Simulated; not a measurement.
# Sr2CoO4, a composed functional: a self-consistent calculation at fixed positions

Program: an electronic-structure code (development build), plane waves with its own PAW datasets. The cell is a known structure type with other elements put in, then strained and with its atoms displaced. It was generated, and needn't be a real material.

## Input

Lengths are in Å, energies in eV and positions fractional. Keys for the starting density, mixing and convergence are left out.

```yaml
crystal:
  lattice:
    - [0.020232, 3.897349, 0.001445]
    - [3.922326, 0.020232, 0.005312]
    - [1.962547, 1.956415, -6.46169]
  atoms:
    - { symbol: Sr, position: [0.345721, 0.360438, 0.29958] }
    - { symbol: Sr, position: [0.649241, 0.663742, 0.69465] }
    - { symbol: Co, position: [0.009356, 0.975506, 0.011667] }
    - { symbol: O, position: [0.507123, 0.005087, 0.992179] }
    - { symbol: O, position: [0.975827, 0.497112, 0.996865] }
    - { symbol: O, position: [0.1855, 0.161257, 0.675172] }
    - { symbol: O, position: [0.828094, 0.839661, 0.32361] }
kpoints:
  mp_grid: { grid: [5, 5, 3], shift: [0.0, 0.5, 0.0] }
magnetization:
  spin_polarized: false
scf:
  occupations: { method: fermi_dirac, width: 0.0531 }
  lower_state_search: "off"
hamiltonian:
  pseudopotentials: { kind: paw }
  xc: { exchange: { pbe: 0.62, rpw86: 0.38 }, correlation: pbesol }
basis:
  ecutwfc: 420
```

## Result

- Free energy: -14560.0400 eV per cell, -2080.0057 eV per atom (its zero depends on the PAW datasets)
- Energy extrapolated to zero smearing: -14559.9942 eV per cell
- Valence electrons: 61
- k-points at the start of the run: 38
- Spin: not polarised

Electrons near each atom are the smooth valence density's integral over a sphere (radii in Å: Sr 1.40, Co 1.39, O 0.95). The spheres may overlap, only waves up to 11 Å⁻¹ are summed, and the values aren't ionic charges.

| Atom | Electrons |
|---|---|
| Sr 1 | 8.06 |
| Sr 2 | 8.06 |
| Co 3 | 17.09 |
| O 4 | 5.60 |
| O 5 | 5.59 |
| O 6 | 5.56 |
| O 7 | 5.59 |

Long-wave Fourier components of the smooth valence density, as its integral over the cell times exp(-iG·r), in electrons:

| h k l | d, Å | Re | Im |
|---|---|---|---|
| 0 0 1 | 6.465 | 16.6 | -0.82 |
| 0 1 0 | 3.756 | 12.1 | 2.33 |
| 0 1 1 | 3.751 | 12.0 | 1.40 |
| 1 0 0 | 3.732 | 11.1 | -0.11 |
| 1 0 1 | 3.731 | 12.8 | -1.42 |
| 0 0 2 | 3.232 | 8.26 | -1.60 |
| 0 1 -1 | 2.905 | 11.5 | 1.67 |
| 0 1 2 | 2.897 | 11.8 | -0.26 |
| 1 0 -1 | 2.892 | 11.8 | 1.57 |
| 1 0 2 | 2.890 | 11.6 | -1.15 |
| 1 1 1 | 2.779 | 20.5 | -1.15 |
| 1 -1 0 | 2.750 | 20.0 | -2.63 |
| 1 1 0 | 2.555 | -3.34 | 1.06 |
| 1 1 2 | 2.551 | -1.83 | -1.35 |

This state isn't known to be the ground state.
